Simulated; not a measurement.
# Tb2Ir2O12Ba4, PBE: a self-consistent calculation at fixed positions

Program: an electronic-structure code (development build), plane waves with its own PAW datasets. The cell is a slab in vacuum. It was generated, and needn't be a real material.

## Input

Lengths are in Å, energies in eV and positions fractional. Keys for the starting density, mixing and convergence are left out.

```yaml
crystal:
  lattice:
    - [5.952922, 0.0, 0.0]
    - [0.018462, 8.165388, 0.0]
    - [0.0, 0.0, 18.182614]
  atoms:
    - { symbol: Tb, position: [0.112502, 0.621138, 0.039031] }
    - { symbol: Tb, position: [0.59695, 0.122703, 0.197675] }
    - { symbol: Ir, position: [0.107959, 0.120057, 0.039641] }
    - { symbol: Ir, position: [0.601684, 0.615951, 0.199707] }
    - { symbol: O, position: [0.334606, 0.121847, 0.113816] }
    - { symbol: O, position: [0.828213, 0.61702, 0.278023] }
    - { symbol: O, position: [0.841273, 0.615785, 0.122895] }
    - { symbol: O, position: [0.311372, 0.11827, 0.284625] }
    - { symbol: O, position: [0.359386, 0.622214, 0.123036] }
    - { symbol: O, position: [0.847582, 0.117927, 0.282543] }
    - { symbol: O, position: [0.86078, 0.117496, 0.114202] }
    - { symbol: O, position: [0.34753, 0.614957, 0.273709] }
    - { symbol: O, position: [0.116666, 0.354645, 0.039866] }
    - { symbol: O, position: [0.602366, 0.849804, 0.202205] }
    - { symbol: O, position: [0.110857, 0.88562, 0.037469] }
    - { symbol: O, position: [0.588805, 0.382457, 0.201521] }
    - { symbol: Ba, position: [0.607674, 0.362934, 0.036831] }
    - { symbol: Ba, position: [0.090625, 0.866526, 0.192805] }
    - { symbol: Ba, position: [0.61528, 0.862644, 0.038173] }
    - { symbol: Ba, position: [0.097392, 0.371217, 0.198538] }
kpoints:
  mp_grid: { grid: [3, 3, 1], shift: [0.0, 0.0, 0.0] }
magnetization:
  spin_polarized: false
scf:
  occupations: { method: fermi_dirac }
  lower_state_search: "off"
hamiltonian:
  pseudopotentials: { kind: paw }
  xc: pbe
basis:
  ecutwfc: 420
```

## Result

- Free energy: -74357.4059 eV per cell, -3717.8703 eV per atom (its zero depends on the PAW datasets)
- Energy extrapolated to zero smearing: -74356.5377 eV per cell
- Valence electrons: 184
- k-points at the start of the run: 5
- Spin: not polarised

Electrons near each atom are the smooth valence density's integral over a sphere (radii in Å: Tb 1.40, Ir 1.40, O 0.95, Ba 1.40). The spheres may overlap, only waves up to 11 Å⁻¹ are summed, and the values aren't ionic charges.

| Atom | Electrons |
|---|---|
| Tb 1 | 17.26 |
| Tb 2 | 17.26 |
| Ir 3 | 16.52 |
| Ir 4 | 16.61 |
| O 5 | 5.69 |
| O 6 | 5.46 |
| O 7 | 5.69 |
| O 8 | 5.35 |
| O 9 | 5.70 |
| O 10 | 5.39 |
| O 11 | 5.65 |
| O 12 | 5.45 |
| O 13 | 5.70 |
| O 14 | 5.67 |
| O 15 | 5.71 |
| O 16 | 5.70 |
| Ba 17 | 7.35 |
| Ba 18 | 7.37 |
| Ba 19 | 7.36 |
| Ba 20 | 7.36 |

Long-wave Fourier components of the smooth valence density, as the integral over the cell of the density times exp(-iG·r), in electrons:

| h k l | d, Å | Re | Im |
|---|---|---|---|
| 0 0 1 | 18.183 | 98.5 | -119 |
| 0 0 2 | 9.091 | -14.4 | -81.6 |
| 0 1 0 | 8.165 | -0.55 | -0.57 |
| 0 1 1 | 7.449 | -0.60 | 1.19 |
| 0 1 -1 | 7.449 | 0.29 | -0.57 |
| 0 1 2 | 6.075 | 2.03 | 0.88 |
| 0 1 -2 | 6.075 | 0.83 | -0.55 |
| 0 0 3 | 6.061 | -6.06 | -5.16 |
| 1 0 0 | 5.953 | 0.03 | -2.25 |
| 1 0 1 | 5.657 | 24.8 | 2.58 |
| 1 0 -1 | 5.657 | 3.46 | -27.9 |
| 1 0 2 | 4.980 | 36.6 | -25.7 |
| 1 0 -2 | 4.980 | 35.3 | -30.9 |
| 0 1 3 | 4.867 | 1.00 | -2.54 |

This state isn't known to be the ground state. Spin polarisation was switched off, and a magnetic state may lie much lower.
